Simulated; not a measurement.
# La4Sb4, PBE: a self-consistent calculation at fixed positions

Program: an electronic-structure code (development build), plane waves with its own PAW datasets. The cell is strained, with displaced atoms. It was generated, and needn't be a real material.

## Input

Lengths are in Å, energies in eV and positions fractional. Keys for the starting density, mixing and convergence are left out.

```yaml
crystal:
  lattice:
    - [-6.583126, 0.009115, -0.004163]
    - [0.004163, 0.047807, 6.572415]
    - [-3.298597, 6.60749, 3.331932]
  atoms:
    - { symbol: La, position: [0.976526, 0.982428, 0.007987] }
    - { symbol: La, position: [0.497096, 0.525244, 0.98698] }
    - { symbol: La, position: [0.274935, 0.773863, 0.478273] }
    - { symbol: La, position: [0.72563, 0.192598, 0.573276] }
    - { symbol: Sb, position: [0.267842, 0.220939, 0.498626] }
    - { symbol: Sb, position: [0.761672, 0.765535, 0.510279] }
    - { symbol: Sb, position: [0.002815, 0.514419, 0.998361] }
    - { symbol: Sb, position: [0.516012, 0.060351, 0.006975] }
kpoints:
  mp_grid: { grid: [3, 3, 3], shift: [0.0, 0.0, 0.5] }
magnetization:
  spin_polarized: false
scf:
  occupations: { method: fermi_dirac, width: 0.1396 }
  lower_state_search: "off"
hamiltonian:
  pseudopotentials: { kind: paw }
  xc: pbe
basis:
  ecutwfc: 420
```

## Result

- Free energy: -50947.1451 eV per cell, -6368.3931 eV per atom (its zero depends on the PAW datasets)
- Energy extrapolated to zero smearing: -50947.0795 eV per cell
- Valence electrons: 104
- k-points at the start of the run: 14
- Spin: not polarised

Electrons near each atom are the smooth valence density's integral over a sphere (radii in Å: La 1.40, Sb 1.40). The spheres may overlap, only waves up to 11 Å⁻¹ are summed, and the values aren't ionic charges.

| Atom | Electrons |
|---|---|
| La 1 | 8.16 |
| La 2 | 8.18 |
| La 3 | 8.17 |
| La 4 | 8.20 |
| Sb 5 | 13.23 |
| Sb 6 | 13.27 |
| Sb 7 | 13.18 |
| Sb 8 | 13.37 |

Long-wave Fourier components of the smooth valence density, as its integral over the cell times exp(-iG·r), in electrons:

| h k l | d, Å | Re | Im |
|---|---|---|---|
| 0 0 1 | 6.579 | 0.92 | 3.24 |
| 0 1 1 | 5.914 | -5.02 | -3.28 |
| 1 0 1 | 5.894 | -2.57 | 2.18 |
| 1 0 0 | 5.881 | -2.99 | 2.17 |
| 0 1 0 | 5.845 | 6.84 | -0.89 |
| 1 -1 0 | 4.654 | 0.02 | -4.41 |
| 1 1 1 | 4.648 | 1.24 | 7.14 |
| 1 1 2 | 3.818 | -18.6 | 7.54 |
| 1 -1 -1 | 3.814 | -19.5 | -0.19 |
| 1 -1 1 | 3.784 | -21.0 | -1.31 |
| 1 1 0 | 3.774 | -20.1 | 8.84 |
| 0 1 2 | 3.673 | -0.13 | -3.17 |
| 1 0 2 | 3.655 | 5.66 | -0.36 |
| 1 0 -1 | 3.645 | 5.66 | 2.36 |

This state isn't known to be the ground state.
